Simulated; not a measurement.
# SmAl2Si2, LDA +U with spin-orbit coupling: a self-consistent calculation at fixed positions

Program: an electronic-structure code (development build), plane waves with its own PAW datasets. The cell matches entry 1521448 of the Crystallography Open Database, at 1.041 times its volume per atom.

## Input

Lengths are in Å, energies in eV and positions fractional. Keys for the starting density, mixing and convergence are left out.

```yaml
crystal:
  lattice:
    - [4.25909, 0.0, 0.0]
    - [-2.129545, 3.688482, 0.0]
    - [0.0, 0.0, 6.814342]
  atoms:
    - { symbol: Sm, position: [0.0, 0.0, 0.0] }
    - { symbol: Al, position: [0.3333, 0.6667, 0.6418] }
    - { symbol: Al, position: [0.6667, 0.3333, 0.3582] }
    - { symbol: Si, position: [0.3333, 0.6667, 0.2643] }
    - { symbol: Si, position: [0.6667, 0.3333, 0.7357] }
kpoints:
  mp_grid: { grid: [5, 5, 3], shift: [0.0, 0.0, 0.5] }
magnetization:
  noncollinear: true
  spin_orbit: true
scf:
  occupations: { method: gaussian, width: 0.0133 }
hamiltonian:
  pseudopotentials: { kind: paw_fr }
  xc: lda
  hubbard:
    projectors: all-electron-ortho-atomic
    sites: [{ species: Sm, l: f, u: 2.21, j: 0.42 }]
basis:
  ecutwfc: 420
```

## Result

- Free energy: -10299.2654 eV per cell, -2059.8531 eV per atom (its zero depends on the PAW datasets)
- Energy extrapolated to zero smearing: -10299.2651 eV per cell
- Valence electrons: 30
- k-points at the start of the run: 24
- Spin: spinor wavefunctions, with every site's spin moment under 0.01 μB

Electrons near each atom are the smooth valence density's integral over a sphere (radii in Å: Sm 1.40, Al 1.40, Si 1.40). The spheres may overlap, only waves up to 11 Å⁻¹ are summed, and the values aren't ionic charges.

| Atom | Electrons |
|---|---|
| Sm 1 | 13.77 |
| Al 2 | 2.12 |
| Al 3 | 2.12 |
| Si 4 | 3.44 |
| Si 5 | 3.44 |

Eigenvalues of the Hubbard occupation matrices (spin and orbital together):

- Sm 1 4f: 0.00 0.00 0.01 0.01 0.01 0.01 0.01 0.01 0.92 0.92 0.94 0.94 0.97 0.97

Long-wave Fourier components of the smooth valence density, as its integral over the cell times exp(-iG·r), in electrons:

| h k l | d, Å | Re | Im |
|---|---|---|---|
| 0 0 1 | 6.814 | 10.5 | 0.00 |
| 0 1 0 | 3.688 | 7.60 | 0.00 |
| 1 0 0 | 3.688 | 7.60 | 0.00 |
| 1 -1 0 | 3.688 | 7.60 | 0.00 |
| 0 0 2 | 3.407 | 6.42 | 0.00 |
| 0 1 1 | 3.244 | 11.4 | 0.00 |
| 0 1 -1 | 3.244 | 8.43 | 0.00 |
| 1 0 1 | 3.244 | 8.43 | 0.00 |
| 1 0 -1 | 3.244 | 11.4 | 0.00 |
| 1 -1 1 | 3.244 | 11.4 | 0.00 |
| 1 -1 -1 | 3.244 | 8.43 | 0.00 |
| 0 1 2 | 2.503 | 7.79 | 0.00 |
| 0 1 -2 | 2.503 | 7.72 | 0.00 |
| 1 0 2 | 2.503 | 7.72 | 0.00 |

A later search on this cell and these settings reached a state 407 meV per atom lower, so the state above isn't the ground state. An open f shell has many self-consistent states, and a run often ends in a higher one.
